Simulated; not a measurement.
# Ni3SbSiPb2, revPBE: a self-consistent calculation at fixed positions

Program: an electronic-structure code (development build), plane waves with its own PAW datasets. The cell is a crystal's, with a point defect. It was generated, and needn't be a real material.

## Input

Lengths are in Å, energies in eV and positions fractional. Keys for the starting density, mixing and convergence are left out.

```yaml
crystal:
  lattice:
    - [2.669801, 4.618353, 0.014011]
    - [-2.666077, 4.616203, 0.026576]
    - [-0.011894, -3.058318, 4.498998]
  atoms:
    - { symbol: Ni, position: [0.995332, 0.98349, 0.498512] }
    - { symbol: Ni, position: [0.499052, 0.009035, 0.49856] }
    - { symbol: Ni, position: [0.004072, 0.497206, 0.513813] }
    - { symbol: Sb, position: [0.319832, 0.272003, 0.872784] }
    - { symbol: Si, position: [0.727125, 0.734736, 0.177732] }
    - { symbol: Pb, position: [0.499347, 0.495303, 0.515521] }
    - { symbol: Pb, position: [0.959245, 0.986786, 0.947125] }
kpoints:
  mp_grid: { grid: [4, 4, 4], shift: [0.0, 0.0, 0.0] }
magnetization:
  spin_polarized: false
scf:
  occupations: { method: fermi_dirac }
  lower_state_search: "off"
hamiltonian:
  pseudopotentials: { kind: paw }
  xc: revpbe
basis:
  ecutwfc: 420
```

## Result

- Free energy: -48489.4181 eV per cell, -6927.0597 eV per atom (its zero depends on the PAW datasets)
- Energy extrapolated to zero smearing: -48489.3725 eV per cell
- Valence electrons: 101
- k-points at the start of the run: 36
- Spin: not polarised

Electrons near each atom are the smooth valence density's integral over a sphere (radii in Å: Ni 1.38, Sb 1.40, Si 1.40, Pb 1.40). The spheres may overlap, only waves up to 11 Å⁻¹ are summed, and the values aren't ionic charges.

| Atom | Electrons |
|---|---|
| Ni 1 | 18.30 |
| Ni 2 | 18.44 |
| Ni 3 | 18.25 |
| Sb 4 | 13.63 |
| Si 5 | 3.96 |
| Pb 6 | 12.28 |
| Pb 7 | 12.27 |

Long-wave Fourier components of the smooth valence density, as its integral over the cell times exp(-iG·r), in electrons:

| h k l | d, Å | Re | Im |
|---|---|---|---|
| 0 0 1 | 4.512 | -38.7 | 11.6 |
| 0 1 0 | 4.382 | 13.7 | -8.04 |
| 1 0 0 | 4.374 | 10.2 | -5.61 |
| 1 1 -1 | 4.358 | 13.1 | 6.06 |
| 1 1 0 | 3.830 | -7.82 | 11.6 |
| 1 0 -1 | 3.816 | -8.30 | -3.94 |
| 0 1 -1 | 3.800 | -7.11 | -5.55 |
| 0 1 1 | 2.741 | 5.68 | -5.60 |
| 1 0 1 | 2.731 | 2.94 | -3.02 |
| 1 1 -2 | 2.718 | 5.25 | 5.85 |
| 1 -1 0 | 2.668 | 8.52 | -2.58 |
| 2 1 -1 | 2.667 | 8.60 | -0.01 |
| 1 2 -1 | 2.665 | 9.17 | -3.68 |
| 1 1 1 | 2.345 | 3.73 | -0.88 |

This state isn't known to be the ground state.
